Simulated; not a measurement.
# SrPdCo3, r2SCAN with spin-orbit coupling: a self-consistent calculation at fixed positions

Program: an electronic-structure code (development build), plane waves with its own PAW datasets. The cell is a known structure type with other elements put in, at an estimated volume. It was generated, and needn't be a real material.

## Input

Lengths are in Å, energies in eV and positions fractional. Keys for the starting density, mixing and convergence are left out.

```yaml
crystal:
  lattice:
    - [0.0, 4.209413, 0.0]
    - [4.209413, 0.0, 0.0]
    - [2.104706, 2.104706, -4.934416]
  atoms:
    - { symbol: Sr, position: [0.0, 0.0, 0.0] }
    - { symbol: Pd, position: [0.642, 0.642, 0.716], spin: 1, spin_axis: [0.36523, 0.36523, -0.85628] }
    - { symbol: Co, position: [0.745, 0.245, 0.51], spin: 3, spin_axis: [0.36523, 0.36523, -0.85628] }
    - { symbol: Co, position: [0.245, 0.745, 0.51], spin: 3, spin_axis: [0.36523, 0.36523, -0.85628] }
    - { symbol: Co, position: [0.409, 0.409, 0.182], spin: 3, spin_axis: [0.36523, 0.36523, -0.85628] }
kpoints:
  mp_grid: { grid: [5, 5, 4], shift: [0.5, 0.5, 0.5] }
magnetization:
  noncollinear: true
  spin_orbit: true
scf:
  occupations: { method: fermi_dirac }
hamiltonian:
  pseudopotentials: { kind: paw_fr }
  xc: r2scan
basis:
  ecutwfc: 500
```

## Result

- Free energy: -25917.6770 eV per cell, -5183.5354 eV per atom (its zero depends on the PAW datasets)
- Energy extrapolated to zero smearing: -25917.6060 eV per cell
- Valence electrons: 79
- k-points at the start of the run: 50
- Spin: spinor wavefunctions
- Total spin moment of the cell: about (2.3, 2.3, -5.3) μB

Electrons near each atom are the smooth valence density's integral over a sphere (radii in Å: Sr 1.40, Pd 1.40, Co 1.39). The spheres may overlap, only waves up to 11 Å⁻¹ are summed, and the values aren't ionic charges. The spin moments are the program's own, under a smooth weight round each atom that overlaps its neighbours', so an atom can show some of a neighbour's spin and they needn't add up to the total.

| Atom | Electrons | Spin moment (x, y, z), μB |
|---|---|---|
| Sr 1 | 8.16 | -0.02, -0.02, 0.04 |
| Pd 2 | 17.78 | 0.16, 0.16, -0.37 |
| Co 3 | 16.57 | 0.73, 0.73, -1.72 |
| Co 4 | 16.57 | 0.73, 0.73, -1.72 |
| Co 5 | 16.54 | 0.70, 0.70, -1.64 |

Long-wave Fourier components of the smooth valence density, as its integral over the cell times exp(-iG·r), in electrons:

| h k l | d, Å | Re | Im |
|---|---|---|---|
| 0 0 1 | 4.934 | -19.8 | 3.04 |
| 0 1 0 | 3.872 | -14.4 | 3.10 |
| 1 0 0 | 3.872 | -14.4 | 3.10 |
| 0 1 1 | 3.872 | -14.4 | -3.09 |
| 1 0 1 | 3.872 | -14.4 | -3.09 |
| 1 -1 0 | 2.977 | 3.67 | 0.00 |
| 1 1 1 | 2.977 | 3.68 | 0.01 |
| 0 1 -1 | 2.592 | 14.6 | -6.85 |
| 1 0 -1 | 2.592 | 14.6 | -6.85 |
| 0 1 2 | 2.592 | 14.6 | 6.86 |
| 1 0 2 | 2.592 | 14.6 | 6.86 |
| 1 1 0 | 2.549 | 29.1 | 2.07 |
| 1 -1 1 | 2.549 | 29.1 | -2.07 |
| 1 -1 -1 | 2.549 | 29.1 | 2.07 |

This state isn't known to be the ground state.
